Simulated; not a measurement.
# Al11Ru4, revPBE: a self-consistent calculation at fixed positions

Program: an electronic-structure code (development build), plane waves with its own PAW datasets. The cell is a known structure type with other elements put in, at an estimated volume. It was generated, and needn't be a real material.

## Input

Lengths are in Å, energies in eV and positions fractional. Keys for the starting density, mixing and convergence are left out.

```yaml
crystal:
  lattice:
    - [5.066117, 0.0, 0.0]
    - [-2.296935, 8.524639, 0.0]
    - [-0.912667, -0.186904, 4.935203]
  atoms:
    - { symbol: Al, position: [0.7196, 0.3702, 0.1802] }
    - { symbol: Al, position: [0.2804, 0.6298, 0.8198] }
    - { symbol: Al, position: [0.0, 0.0, 0.0] }
    - { symbol: Al, position: [0.8932, 0.1242, 0.4833] }
    - { symbol: Al, position: [0.1068, 0.8758, 0.5167] }
    - { symbol: Ru, position: [0.85543, 0.39943, 0.69743] }
    - { symbol: Ru, position: [0.14457, 0.60057, 0.30257] }
    - { symbol: Al, position: [0.1705, 0.3214, 0.0547] }
    - { symbol: Al, position: [0.8295, 0.6786, 0.9453] }
    - { symbol: Al, position: [0.5327, 0.1255, 0.8439] }
    - { symbol: Al, position: [0.4673, 0.8745, 0.1561] }
    - { symbol: Ru, position: [0.38915, 0.13307, 0.33365] }
    - { symbol: Ru, position: [0.61085, 0.86693, 0.66635] }
    - { symbol: Al, position: [0.3316, 0.3717, 0.5738] }
    - { symbol: Al, position: [0.6684, 0.6283, 0.4262] }
kpoints:
  mp_grid: { grid: [4, 2, 4], shift: [0.5, 0.0, 0.5] }
magnetization:
  spin_polarized: false
scf:
  occupations: { method: fermi_dirac }
  lower_state_search: "off"
hamiltonian:
  pseudopotentials: { kind: paw }
  xc: revpbe
basis:
  ecutwfc: 420
```

## Result

- Free energy: -29478.8255 eV per cell, -1965.2550 eV per atom (its zero depends on the PAW datasets)
- Energy extrapolated to zero smearing: -29478.7269 eV per cell
- Valence electrons: 97
- k-points at the start of the run: 16
- Spin: not polarised

Electrons near each atom are the smooth valence density's integral over a sphere (radii in Å: Al 1.40, Ru 1.40). The spheres may overlap, only waves up to 11 Å⁻¹ are summed, and the values aren't ionic charges.

| Atom | Electrons |
|---|---|
| Al 1 | 2.55 |
| Al 2 | 2.55 |
| Al 3 | 2.55 |
| Al 4 | 2.38 |
| Al 5 | 2.38 |
| Ru 6 | 15.46 |
| Ru 7 | 15.46 |
| Al 8 | 2.53 |
| Al 9 | 2.53 |
| Al 10 | 2.39 |
| Al 11 | 2.39 |
| Ru 12 | 15.60 |
| Ru 13 | 15.60 |
| Al 14 | 2.53 |
| Al 15 | 2.53 |

Long-wave Fourier components of the smooth valence density, as its integral over the cell times exp(-iG·r), in electrons:

| h k l | d, Å | Re | Im |
|---|---|---|---|
| 0 1 0 | 8.518 | -3.62 | 0.00 |
| 0 0 1 | 4.935 | -20.0 | 0.00 |
| 1 0 0 | 4.807 | -3.64 | 0.00 |
| 1 -1 0 | 4.755 | -23.6 | 0.00 |
| 0 1 -1 | 4.342 | 0.88 | 0.00 |
| 0 2 0 | 4.259 | 4.35 | 0.00 |
| 0 1 1 | 4.202 | -3.91 | 0.00 |
| 1 0 -1 | 3.815 | 32.8 | 0.00 |
| 1 1 0 | 3.783 | -22.7 | 0.00 |
| 1 -1 -1 | 3.740 | 20.2 | 0.00 |
| 1 -2 0 | 3.707 | 35.6 | 0.00 |
| 0 2 -1 | 3.287 | 33.9 | 0.00 |
| 1 1 -1 | 3.270 | -11.0 | 0.00 |
| 1 -1 1 | 3.177 | -6.71 | 0.00 |

This state isn't known to be the ground state.
